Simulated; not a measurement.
# Br6TeCs2Pb, a composed functional: a self-consistent calculation at fixed positions

Program: an electronic-structure code (development build), plane waves with its own PAW datasets. The cell is a crystal's, with a point defect. It was generated, and needn't be a real material.

## Input

Lengths are in Å, energies in eV and positions fractional. Keys for the starting density, mixing and convergence are left out.

```yaml
crystal:
  lattice:
    - [0.389468, 5.67112, 5.853389]
    - [5.5824, 0.38072, 5.862137]
    - [5.797273, 5.89474, 0.165848]
  atoms:
    - { symbol: Br, position: [0.750004, 0.246458, 0.242109] }
    - { symbol: Br, position: [0.24839, 0.760788, 0.248849] }
    - { symbol: Br, position: [0.249199, 0.759457, 0.747169] }
    - { symbol: Br, position: [0.752012, 0.260146, 0.748126] }
    - { symbol: Br, position: [0.264483, 0.243294, 0.740896] }
    - { symbol: Br, position: [0.757424, 0.73364, 0.259085] }
    - { symbol: Te, position: [0.996598, 0.005411, 0.993353] }
    - { symbol: Cs, position: [0.244502, 0.252766, 0.245931] }
    - { symbol: Cs, position: [0.750897, 0.740052, 0.755667] }
    - { symbol: Pb, position: [0.466788, 0.515006, 0.550351] }
kpoints:
  mp_grid: { grid: [3, 3, 3], shift: [0.5, 0.5, 0.5] }
magnetization:
  spin_polarized: false
scf:
  occupations: { method: fermi_dirac }
  lower_state_search: "off"
hamiltonian:
  pseudopotentials: { kind: paw }
  xc: { exchange: r2scan, correlation: pbe }
basis:
  ecutwfc: 500
```

## Result

- Free energy: -47048.7614 eV per cell, -4704.8761 eV per atom (its zero depends on the PAW datasets)
- Energy extrapolated to zero smearing: -47048.7077 eV per cell
- Valence electrons: 90
- k-points at the start of the run: 14
- Spin: not polarised

Electrons near each atom are the smooth valence density's integral over a sphere (radii in Å: Br 1.40, Te 1.40, Cs 1.40, Pb 1.40). The spheres may overlap, only waves up to 11 Å⁻¹ are summed, and the values aren't ionic charges.

| Atom | Electrons |
|---|---|
| Br 1 | 6.11 |
| Br 2 | 6.11 |
| Br 3 | 6.30 |
| Br 4 | 6.18 |
| Br 5 | 6.14 |
| Br 6 | 6.12 |
| Te 7 | 13.97 |
| Cs 8 | 6.68 |
| Cs 9 | 6.68 |
| Pb 10 | 12.07 |

Long-wave Fourier components of the smooth valence density, as its integral over the cell times exp(-iG·r), in electrons:

| h k l | d, Å | Re | Im |
|---|---|---|---|
| 1 1 1 | 6.850 | 2.92 | 2.70 |
| 0 0 1 | 6.593 | 2.50 | 4.09 |
| 0 1 0 | 6.245 | 1.67 | 0.59 |
| 1 0 0 | 6.229 | 2.43 | -2.03 |
| 1 1 0 | 5.771 | 23.0 | -0.33 |
| 1 0 1 | 5.566 | 22.9 | -0.94 |
| 0 1 1 | 5.469 | 22.2 | -4.52 |
| 1 1 2 | 4.131 | 20.8 | -3.67 |
| 2 1 1 | 4.058 | 21.5 | 2.35 |
| 1 2 1 | 4.028 | 21.1 | -4.03 |
| 0 1 -1 | 3.957 | 20.9 | 1.04 |
| 1 0 -1 | 3.914 | 19.9 | 5.36 |
| 1 -1 0 | 3.706 | 19.9 | 1.39 |
| 2 2 1 | 3.543 | 3.02 | 0.93 |

This state isn't known to be the ground state.
